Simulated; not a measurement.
# Tm2As4Cu2, r2SCAN +U: a self-consistent calculation at fixed positions

Program: an electronic-structure code (development build), plane waves with its own PAW datasets. The cell is strained, with displaced atoms. It was generated, and needn't be a real material.

## Input

Lengths are in Å, energies in eV and positions fractional. Keys for the starting density, mixing and convergence are left out.

```yaml
crystal:
  lattice:
    - [3.764045, -0.016564, -0.016783]
    - [-0.016564, 3.725077, 0.002649]
    - [-0.04258, 0.006721, 9.549751]
  atoms:
    - { symbol: Tm, position: [0.259019, 0.250091, 0.245072] }
    - { symbol: Tm, position: [0.733874, 0.731707, 0.763823] }
    - { symbol: As, position: [0.761895, 0.22254, 0.998591] }
    - { symbol: As, position: [0.28309, 0.741277, 0.007317] }
    - { symbol: As, position: [0.731684, 0.753689, 0.343494] }
    - { symbol: As, position: [0.229056, 0.267125, 0.659576] }
    - { symbol: Cu, position: [0.779956, 0.231992, 0.48716] }
    - { symbol: Cu, position: [0.209694, 0.793259, 0.494394] }
kpoints:
  mp_grid: { grid: [5, 5, 2], shift: [0.0, 0.0, 0.5] }
magnetization:
  spin_polarized: false
scf:
  occupations: { method: fermi_dirac }
hamiltonian:
  pseudopotentials: { kind: paw }
  xc: r2scan
  hubbard:
    projectors: all-electron-ortho-atomic
    sites:
      - { species: Cu, l: d, u_eff: 2.18 }
      - { species: Tm, l: f, u_eff: 5.54 }
basis:
  ecutwfc: 500
```

## Result

- Free energy: -58566.5034 eV per cell, -7320.8129 eV per atom (its zero depends on the PAW datasets)
- Energy extrapolated to zero smearing: -58566.4078 eV per cell
- Valence electrons: 144
- k-points at the start of the run: 25
- Spin: not polarised

Electrons near each atom are the smooth valence density's integral over a sphere (radii in Å: Tm 1.40, As 1.40, Cu 1.40). The spheres may overlap, only waves up to 11 Å⁻¹ are summed, and the values aren't ionic charges.

| Atom | Electrons |
|---|---|
| Tm 1 | 21.00 |
| Tm 2 | 20.97 |
| As 3 | 14.24 |
| As 4 | 14.23 |
| As 5 | 14.67 |
| As 6 | 14.49 |
| Cu 7 | 19.17 |
| Cu 8 | 19.12 |

Eigenvalues of the Hubbard occupation matrices (for one spin):

- Tm 1 4f: 0.20 1.00 1.00 1.00 1.00 1.00 1.00
- Tm 2 4f: 0.20 1.00 1.00 1.00 1.00 1.00 1.00
- Cu 7 3d: 0.96 0.97 0.98 0.99 0.99
- Cu 8 3d: 0.96 0.97 0.98 0.98 0.99

Long-wave Fourier components of the smooth valence density, as its integral over the cell times exp(-iG·r), in electrons:

| h k l | d, Å | Re | Im |
|---|---|---|---|
| 0 0 1 | 9.550 | -21.3 | -2.59 |
| 0 0 2 | 4.775 | 10.2 | 5.33 |
| 1 0 0 | 3.764 | 2.87 | 0.40 |
| 0 1 0 | 3.725 | 4.41 | -0.41 |
| 1 0 -1 | 3.512 | 6.80 | -0.49 |
| 1 0 1 | 3.491 | -23.8 | 2.09 |
| 0 1 1 | 3.472 | -19.7 | -2.10 |
| 0 1 -1 | 3.469 | 11.1 | 4.70 |
| 0 0 3 | 3.183 | 6.20 | -6.47 |
| 1 0 -2 | 2.969 | 31.6 | 2.49 |
| 1 0 2 | 2.943 | -16.8 | -0.70 |
| 0 1 2 | 2.939 | -10.6 | 1.96 |
| 0 1 -2 | 2.935 | 28.2 | -1.08 |
| 1 -1 0 | 2.659 | 4.21 | 4.36 |

This state isn't known to be the ground state.
